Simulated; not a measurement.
# Ga3H, a composed functional: a self-consistent calculation at fixed positions

Program: an electronic-structure code (development build), plane waves with its own PAW datasets. The cell is a known structure type with other elements put in, at an estimated volume. It was generated, and needn't be a real material.

## Input

Lengths are in Å, energies in eV and positions fractional. Keys for the starting density, mixing and convergence are left out.

```yaml
crystal:
  lattice:
    - [3.918716, 0.0, 0.0]
    - [0.0, 3.918716, 0.0]
    - [0.0, 0.0, 3.918716]
  atoms:
    - { symbol: Ga, position: [0.0, 0.5, 0.5] }
    - { symbol: Ga, position: [0.5, 0.0, 0.5] }
    - { symbol: Ga, position: [0.5, 0.5, 0.0] }
    - { symbol: H, position: [0.0, 0.0, 0.0] }
kpoints:
  mp_grid: { grid: [5, 5, 5], shift: [0.0, 0.0, 0.0] }
magnetization:
  spin_polarized: false
scf:
  occupations: { method: fermi_dirac }
  lower_state_search: "off"
hamiltonian:
  pseudopotentials: { kind: paw }
  xc:
    exchange: { pbe: { weight: 1.0, kappa: 1.155, mu: 0.2477 } }
    correlation: pbesol
basis:
  ecutwfc: 420
```

## Result

- Free energy: -11431.1528 eV per cell, -2857.7882 eV per atom (its zero depends on the PAW datasets)
- Energy extrapolated to zero smearing: -11431.1222 eV per cell
- Valence electrons: 40
- k-points at the start of the run: 10
- Spin: not polarised

Electrons near each atom are the smooth valence density's integral over a sphere (radii in Å: Ga 1.40, H 0.66). The spheres may overlap, only waves up to 11 Å⁻¹ are summed, and the values aren't ionic charges.

| Atom | Electrons |
|---|---|
| Ga 1 | 11.94 |
| Ga 2 | 11.94 |
| Ga 3 | 11.94 |
| H 4 | 0.54 |

Long-wave Fourier components of the smooth valence density, as its integral over the cell times exp(-iG·r), in electrons:

| h k l | d, Å | Re | Im |
|---|---|---|---|
| 0 0 1 | 3.919 | -9.44 | 0.00 |
| 0 1 0 | 3.919 | -9.44 | 0.00 |
| 1 0 0 | 3.919 | -9.44 | 0.00 |
| 0 1 1 | 2.771 | -7.96 | 0.00 |
| 0 1 -1 | 2.771 | -7.96 | 0.00 |
| 1 0 1 | 2.771 | -7.96 | 0.00 |
| 1 0 -1 | 2.771 | -7.96 | 0.00 |
| 1 1 0 | 2.771 | -7.96 | 0.00 |
| 1 -1 0 | 2.771 | -7.96 | 0.00 |
| 1 1 1 | 2.263 | 23.3 | 0.00 |
| 1 1 -1 | 2.263 | 23.3 | 0.00 |
| 1 -1 1 | 2.263 | 23.3 | 0.00 |
| 1 -1 -1 | 2.263 | 23.3 | 0.00 |
| 0 0 2 | 1.959 | 20.8 | 0.00 |

This state isn't known to be the ground state.
